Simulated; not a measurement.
# RbAlMo2O8, PBE: a self-consistent calculation at fixed positions

Program: an electronic-structure code (development build), plane waves with its own PAW datasets. The cell is a known structure type with other elements put in, at an estimated volume. It was generated, and needn't be a real material.

## Input

Lengths are in Å, energies in eV and positions fractional. Keys for the starting density, mixing and convergence are left out.

```yaml
crystal:
  lattice:
    - [5.589848, 0.0, 0.0]
    - [-2.794924, 4.840953, 0.0]
    - [0.0, 0.0, 8.093246]
  atoms:
    - { symbol: Rb, position: [0.0, 0.0, 0.0] }
    - { symbol: Al, position: [0.0, 0.0, 0.5] }
    - { symbol: Mo, position: [0.3333, 0.6667, 0.70401] }
    - { symbol: Mo, position: [0.6667, 0.3333, 0.29599] }
    - { symbol: O, position: [0.3333, 0.6667, 0.9182] }
    - { symbol: O, position: [0.6667, 0.3333, 0.0818] }
    - { symbol: O, position: [0.1585, 0.317, 0.6377] }
    - { symbol: O, position: [0.683, 0.8415, 0.6377] }
    - { symbol: O, position: [0.1585, 0.8415, 0.6377] }
    - { symbol: O, position: [0.317, 0.1585, 0.3623] }
    - { symbol: O, position: [0.8415, 0.683, 0.3623] }
    - { symbol: O, position: [0.8415, 0.1585, 0.3623] }
kpoints:
  mp_grid: { grid: [4, 4, 3], shift: [0.0, 0.0, 0.5] }
magnetization:
  spin_polarized: false
scf:
  occupations: { method: fermi_dirac }
  lower_state_search: "off"
hamiltonian:
  pseudopotentials: { kind: paw }
  xc: pbe
basis:
  ecutwfc: 420
```

## Result

- Free energy: -18264.1263 eV per cell, -1522.0105 eV per atom (its zero depends on the PAW datasets)
- Energy extrapolated to zero smearing: -18264.1263 eV per cell
- Valence electrons: 88
- k-points at the start of the run: 17
- Spin: not polarised

Electrons near each atom are the smooth valence density's integral over a sphere (radii in Å: Rb 1.40, Al 1.40, Mo 1.40, O 0.95). The spheres may overlap, only waves up to 11 Å⁻¹ are summed, and the values aren't ionic charges.

| Atom | Electrons |
|---|---|
| Rb 1 | 7.43 |
| Al 2 | 3.69 |
| Mo 3 | 14.46 |
| Mo 4 | 14.46 |
| O 5 | 5.70 |
| O 6 | 5.70 |
| O 7 | 5.80 |
| O 8 | 5.80 |
| O 9 | 5.80 |
| O 10 | 5.80 |
| O 11 | 5.80 |
| O 12 | 5.80 |

Long-wave Fourier components of the smooth valence density, as its integral over the cell times exp(-iG·r), in electrons:

| h k l | d, Å | Re | Im |
|---|---|---|---|
| 0 0 1 | 8.093 | -14.1 | 0.00 |
| 0 1 0 | 4.841 | -0.81 | 0.00 |
| 1 0 0 | 4.841 | -0.81 | 0.00 |
| 1 -1 0 | 4.841 | -0.83 | 0.00 |
| 0 1 1 | 4.154 | -28.4 | 0.00 |
| 0 1 -1 | 4.154 | 24.9 | 0.00 |
| 1 0 1 | 4.154 | 24.9 | 0.00 |
| 1 0 -1 | 4.154 | -28.4 | 0.00 |
| 1 -1 1 | 4.154 | -28.4 | 0.00 |
| 1 -1 -1 | 4.154 | 24.9 | 0.00 |
| 0 0 2 | 4.047 | -8.86 | 0.00 |
| 0 1 2 | 3.105 | 15.4 | 0.00 |
| 0 1 -2 | 3.105 | 0.42 | 0.00 |
| 1 0 2 | 3.105 | 0.42 | 0.00 |

This state isn't known to be the ground state.
